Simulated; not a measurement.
# Cs3Se2O8H, PBE: a self-consistent calculation at fixed positions

Program: an electronic-structure code (development build), plane waves with its own PAW datasets. The cell is strained, with displaced atoms. It was generated, and needn't be a real material.

## Input

Lengths are in Å, energies in eV and positions fractional. Keys for the starting density, mixing and convergence are left out.

```yaml
crystal:
  lattice:
    - [5.413322, 3.170535, -0.004198]
    - [5.412374, -3.168918, 0.001344]
    - [3.208882, 0.007258, -7.755069]
  atoms:
    - { symbol: Cs, position: [0.998416, 0.006285, 0.996087] }
    - { symbol: Cs, position: [0.189287, 0.196582, 0.388899] }
    - { symbol: Cs, position: [0.807344, 0.790436, 0.617088] }
    - { symbol: Se, position: [0.426036, 0.430637, 0.762397] }
    - { symbol: Se, position: [0.573721, 0.564057, 0.241256] }
    - { symbol: O, position: [0.684903, 0.278844, 0.309861] }
    - { symbol: O, position: [0.728186, 0.289204, 0.696913] }
    - { symbol: O, position: [0.299984, 0.729693, 0.693541] }
    - { symbol: O, position: [0.26608, 0.707787, 0.317562] }
    - { symbol: O, position: [0.386927, 0.394471, 0.983935] }
    - { symbol: O, position: [0.601106, 0.604094, 0.020371] }
    - { symbol: O, position: [0.269273, 0.305654, 0.734477] }
    - { symbol: O, position: [0.713731, 0.717112, 0.260851] }
    - { symbol: H, position: [0.503205, 0.493388, 0.988006] }
kpoints:
  mp_grid: { grid: [4, 4, 3], shift: [0.5, 0.0, 0.5] }
magnetization:
  spin_polarized: false
scf:
  occupations: { method: fermi_dirac }
  lower_state_search: "off"
hamiltonian:
  pseudopotentials: { kind: paw }
  xc: pbe
basis:
  ecutwfc: 420
```

## Result

- Free energy: -32503.2512 eV per cell, -2321.6608 eV per atom (its zero depends on the PAW datasets)
- Energy extrapolated to zero smearing: -32503.2512 eV per cell
- Valence electrons: 108
- k-points at the start of the run: 24
- Spin: not polarised

Electrons near each atom are the smooth valence density's integral over a sphere (radii in Å: Cs 1.40, Se 1.40, O 0.95, H 0.66). The spheres may overlap, only waves up to 11 Å⁻¹ are summed, and the values aren't ionic charges.

| Atom | Electrons |
|---|---|
| Cs 1 | 6.71 |
| Cs 2 | 6.70 |
| Cs 3 | 6.70 |
| Se 4 | 18.20 |
| Se 5 | 18.27 |
| O 6 | 5.91 |
| O 7 | 5.78 |
| O 8 | 5.81 |
| O 9 | 5.74 |
| O 10 | 5.79 |
| O 11 | 5.77 |
| O 12 | 5.77 |
| O 13 | 5.74 |
| H 14 | 0.82 |

Long-wave Fourier components of the smooth valence density, as its integral over the cell times exp(-iG·r), in electrons:

| h k l | d, Å | Re | Im |
|---|---|---|---|
| 0 0 1 | 7.754 | 1.18 | 0.48 |
| 0 1 0 | 5.356 | -32.2 | -0.25 |
| 1 0 0 | 5.354 | -30.2 | -0.57 |
| 1 1 1 | 5.207 | -17.6 | 0.05 |
| 1 1 0 | 5.001 | 28.6 | 0.47 |
| 1 0 1 | 4.904 | 9.57 | 1.40 |
| 0 1 1 | 4.897 | 8.77 | -0.90 |
| 0 1 -1 | 4.039 | -20.2 | -0.32 |
| 1 0 -1 | 4.034 | -21.5 | -0.67 |
| 0 0 2 | 3.877 | -32.6 | 1.10 |
| 1 1 2 | 3.862 | -15.0 | 0.98 |
| 1 1 -1 | 3.619 | 30.0 | 0.36 |
| 1 0 2 | 3.502 | 30.7 | -1.18 |
| 0 1 2 | 3.496 | 30.9 | -0.09 |

This state isn't known to be the ground state.
